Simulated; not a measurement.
# Cu4La4Mg2, r2SCAN: a self-consistent calculation at fixed positions

Program: an electronic-structure code (development build), plane waves with its own PAW datasets. The cell is strained, with displaced atoms. It was generated, and needn't be a real material.

## Input

Lengths are in Å, energies in eV and positions fractional. Keys for the starting density, mixing and convergence are left out.

```yaml
crystal:
  lattice:
    - [7.80209, 0.003452, 0.002829]
    - [0.003452, 7.797754, 0.007555]
    - [0.001416, 0.00378, 3.900659]
  atoms:
    - { symbol: Cu, position: [0.380517, 0.87442, 0.968449] }
    - { symbol: Cu, position: [0.099094, 0.383253, 0.016787] }
    - { symbol: Cu, position: [0.611035, 0.132587, 0.958943] }
    - { symbol: Cu, position: [0.884163, 0.605027, 0.967839] }
    - { symbol: La, position: [0.197756, 0.645575, 0.50885] }
    - { symbol: La, position: [0.317307, 0.18698, 0.513987] }
    - { symbol: La, position: [0.831544, 0.315511, 0.501083] }
    - { symbol: La, position: [0.657691, 0.829913, 0.509945] }
    - { symbol: Mg, position: [0.003318, 0.994293, 0.969273] }
    - { symbol: Mg, position: [0.486292, 0.496273, 0.002138] }
kpoints:
  mp_grid: { grid: [3, 3, 5], shift: [0.0, 0.5, 0.5] }
magnetization:
  spin_polarized: false
scf:
  occupations: { method: methfessel_paxton, width: 0.0316 }
  lower_state_search: "off"
hamiltonian:
  pseudopotentials: { kind: paw }
  xc: r2scan
basis:
  ecutwfc: 500
```

## Result

- Free energy: -55437.5952 eV per cell, -5543.7595 eV per atom (its zero depends on the PAW datasets)
- Energy extrapolated to zero smearing: -55437.5948 eV per cell
- Valence electrons: 140
- k-points at the start of the run: 23
- Spin: not polarised

Electrons near each atom are the smooth valence density's integral over a sphere (radii in Å: Cu 1.40, La 1.40, Mg 1.40). The spheres may overlap, only waves up to 11 Å⁻¹ are summed, and the values aren't ionic charges.

| Atom | Electrons |
|---|---|
| Cu 1 | 18.57 |
| Cu 2 | 18.72 |
| Cu 3 | 18.58 |
| Cu 4 | 18.53 |
| La 5 | 8.28 |
| La 6 | 8.25 |
| La 7 | 8.25 |
| La 8 | 8.22 |
| Mg 9 | 8.88 |
| Mg 10 | 8.98 |

Long-wave Fourier components of the smooth valence density, as its integral over the cell times exp(-iG·r), in electrons:

| h k l | d, Å | Re | Im |
|---|---|---|---|
| 1 0 0 | 7.802 | -0.21 | -1.63 |
| 0 1 0 | 7.798 | -4.18 | -3.05 |
| 1 1 0 | 5.518 | -25.0 | -2.15 |
| 1 -1 0 | 5.513 | -30.3 | 2.79 |
| 2 0 0 | 3.901 | 13.0 | 2.46 |
| 0 0 1 | 3.901 | 55.9 | 11.6 |
| 0 2 0 | 3.899 | 7.35 | 0.83 |
| 0 1 1 | 3.491 | -4.46 | 4.90 |
| 2 1 0 | 3.490 | -29.0 | -5.70 |
| 1 0 1 | 3.490 | -1.26 | -2.69 |
| 1 2 0 | 3.489 | 31.4 | 0.54 |
| 1 0 -1 | 3.488 | 4.96 | 3.29 |
| 2 -1 0 | 3.488 | 26.6 | -0.04 |
| 1 -2 0 | 3.486 | -18.9 | -2.22 |

This state isn't known to be the ground state.
